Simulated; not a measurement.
# La2Tl6, r2SCAN: a self-consistent calculation at fixed positions

Program: an electronic-structure code (development build), plane waves with its own PAW datasets. The cell is a known structure type with other elements put in, then strained and with its atoms displaced. It was generated, and needn't be a real material.

## Input

Lengths are in Å, energies in eV and positions fractional. Keys for the starting density, mixing and convergence are left out.

```yaml
crystal:
  lattice:
    - [2.491598, 4.493352, -0.140278]
    - [-2.56614, 4.53639, -0.063412]
    - [-0.136276, -0.208495, 8.939331]
  atoms:
    - { symbol: La, position: [0.305307, 0.340113, 0.245015] }
    - { symbol: La, position: [0.686508, 0.667507, 0.757288] }
    - { symbol: Tl, position: [0.962722, 0.014197, 0.251757] }
    - { symbol: Tl, position: [0.996725, 0.031973, 0.755043] }
    - { symbol: Tl, position: [0.333913, 0.321412, 0.566981] }
    - { symbol: Tl, position: [0.655852, 0.661758, 0.07035] }
    - { symbol: Tl, position: [0.312867, 0.351234, 0.938329] }
    - { symbol: Tl, position: [0.665515, 0.644537, 0.422214] }
kpoints:
  mp_grid: { grid: [4, 4, 2], shift: [0.5, 0.0, 0.0] }
magnetization:
  spin_polarized: false
scf:
  occupations: { method: methfessel_paxton, width: 0.0627 }
  lower_state_search: "off"
hamiltonian:
  pseudopotentials: { kind: paw }
  xc: r2scan
basis:
  ecutwfc: 500
```

## Result

- Free energy: -81279.0644 eV per cell, -10159.8830 eV per atom (its zero depends on the PAW datasets)
- Energy extrapolated to zero smearing: -81279.0646 eV per cell
- Valence electrons: 100
- k-points at the start of the run: 16
- Spin: not polarised

Electrons near each atom are the smooth valence density's integral over a sphere (radii in Å: La 1.40, Tl 1.40). The spheres may overlap, only waves up to 11 Å⁻¹ are summed, and the values aren't ionic charges.

| Atom | Electrons |
|---|---|
| La 1 | 8.50 |
| La 2 | 8.46 |
| Tl 3 | 11.48 |
| Tl 4 | 11.48 |
| Tl 5 | 11.44 |
| Tl 6 | 11.50 |
| Tl 7 | 11.51 |
| Tl 8 | 11.45 |

Long-wave Fourier components of the smooth valence density, as its integral over the cell times exp(-iG·r), in electrons:

| h k l | d, Å | Re | Im |
|---|---|---|---|
| 0 0 1 | 8.929 | 1.39 | -1.34 |
| 1 1 0 | 4.511 | -7.11 | -1.82 |
| 0 0 2 | 4.465 | -7.66 | 1.11 |
| 0 1 0 | 4.444 | -8.75 | -3.22 |
| 1 0 0 | 4.377 | -4.59 | 1.35 |
| 1 1 -1 | 4.103 | 0.64 | 0.88 |
| 1 0 -1 | 4.009 | -3.43 | -1.72 |
| 0 1 1 | 3.986 | 2.51 | 2.46 |
| 0 1 -1 | 3.971 | -4.19 | 0.27 |
| 1 1 1 | 3.953 | -1.20 | -0.50 |
| 1 0 1 | 3.856 | 4.36 | 0.47 |
| 1 1 -2 | 3.249 | -19.7 | -0.34 |
| 1 0 -2 | 3.205 | -19.4 | -4.88 |
| 0 1 2 | 3.157 | -21.4 | -0.28 |

This state isn't known to be the ground state.
